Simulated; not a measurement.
# Si2Ti6B, a composed functional: a self-consistent calculation at fixed positions

Program: an electronic-structure code (development build), plane waves with its own PAW datasets. The cell is strained, with displaced atoms. It was generated, and needn't be a real material.

## Input

Lengths are in Å, energies in eV and positions fractional. Keys for the starting density, mixing and convergence are left out.

```yaml
crystal:
  lattice:
    - [3.516583, 6.124139, -0.09027]
    - [-3.463363, 6.093413, -0.00324]
    - [-0.042708, -0.026494, 3.278268]
  atoms:
    - { symbol: Si, position: [0.360073, 0.328666, 0.506811] }
    - { symbol: Si, position: [0.689817, 0.654762, 0.540624] }
    - { symbol: Ti, position: [0.595143, 0.391992, 0.95989] }
    - { symbol: Ti, position: [0.421816, 0.972842, 0.974623] }
    - { symbol: Ti, position: [0.975901, 0.629492, 0.020688] }
    - { symbol: Ti, position: [0.267748, 0.76855, 0.477735] }
    - { symbol: Ti, position: [0.750262, 0.996711, 0.429351] }
    - { symbol: Ti, position: [0.983305, 0.272504, 0.532481] }
    - { symbol: B, position: [0.980039, 0.038501, 0.977976] }
kpoints:
  mp_grid: { grid: [3, 3, 6], shift: [0.5, 0.0, 0.0] }
magnetization:
  spin_polarized: false
scf:
  occupations: { method: cold, width: 0.0576 }
  lower_state_search: "off"
hamiltonian:
  pseudopotentials: { kind: paw }
  xc: { exchange: r2scan, correlation: pbesol }
basis:
  ecutwfc: 500
```

## Result

- Free energy: -16490.9211 eV per cell, -1832.3246 eV per atom (its zero depends on the PAW datasets)
- Energy extrapolated to zero smearing: -16490.9220 eV per cell
- Valence electrons: 83
- k-points at the start of the run: 28
- Spin: not polarised

Electrons near each atom are the smooth valence density's integral over a sphere (radii in Å: Si 1.40, Ti 1.40, B 1.15). The spheres may overlap, only waves up to 11 Å⁻¹ are summed, and the values aren't ionic charges.

| Atom | Electrons |
|---|---|
| Si 1 | 3.53 |
| Si 2 | 3.82 |
| Ti 3 | 10.98 |
| Ti 4 | 10.90 |
| Ti 5 | 10.90 |
| Ti 6 | 10.83 |
| Ti 7 | 11.02 |
| Ti 8 | 10.98 |
| B 9 | 2.76 |

Long-wave Fourier components of the smooth valence density, as its integral over the cell times exp(-iG·r), in electrons:

| h k l | d, Å | Re | Im |
|---|---|---|---|
| 1 1 0 | 6.108 | 3.26 | -1.52 |
| 1 0 0 | 6.081 | 1.22 | 4.53 |
| 0 1 0 | 6.037 | 4.54 | 2.30 |
| 2 1 0 | 3.530 | -16.4 | -1.36 |
| 1 2 0 | 3.504 | -11.3 | -3.39 |
| 1 -1 0 | 3.489 | -15.2 | -1.11 |
| 0 0 1 | 3.277 | -0.64 | 0.02 |
| 2 2 0 | 3.054 | 2.93 | -1.86 |
| 2 0 0 | 3.041 | 6.90 | 5.48 |
| 0 2 0 | 3.019 | 1.45 | 5.56 |
| 1 0 -1 | 2.922 | -10.1 | 3.32 |
| 1 1 -1 | 2.907 | -14.0 | 1.72 |
| 0 1 1 | 2.898 | -3.27 | -1.46 |
| 1 1 1 | 2.869 | -2.81 | 3.09 |

This state isn't known to be the ground state.
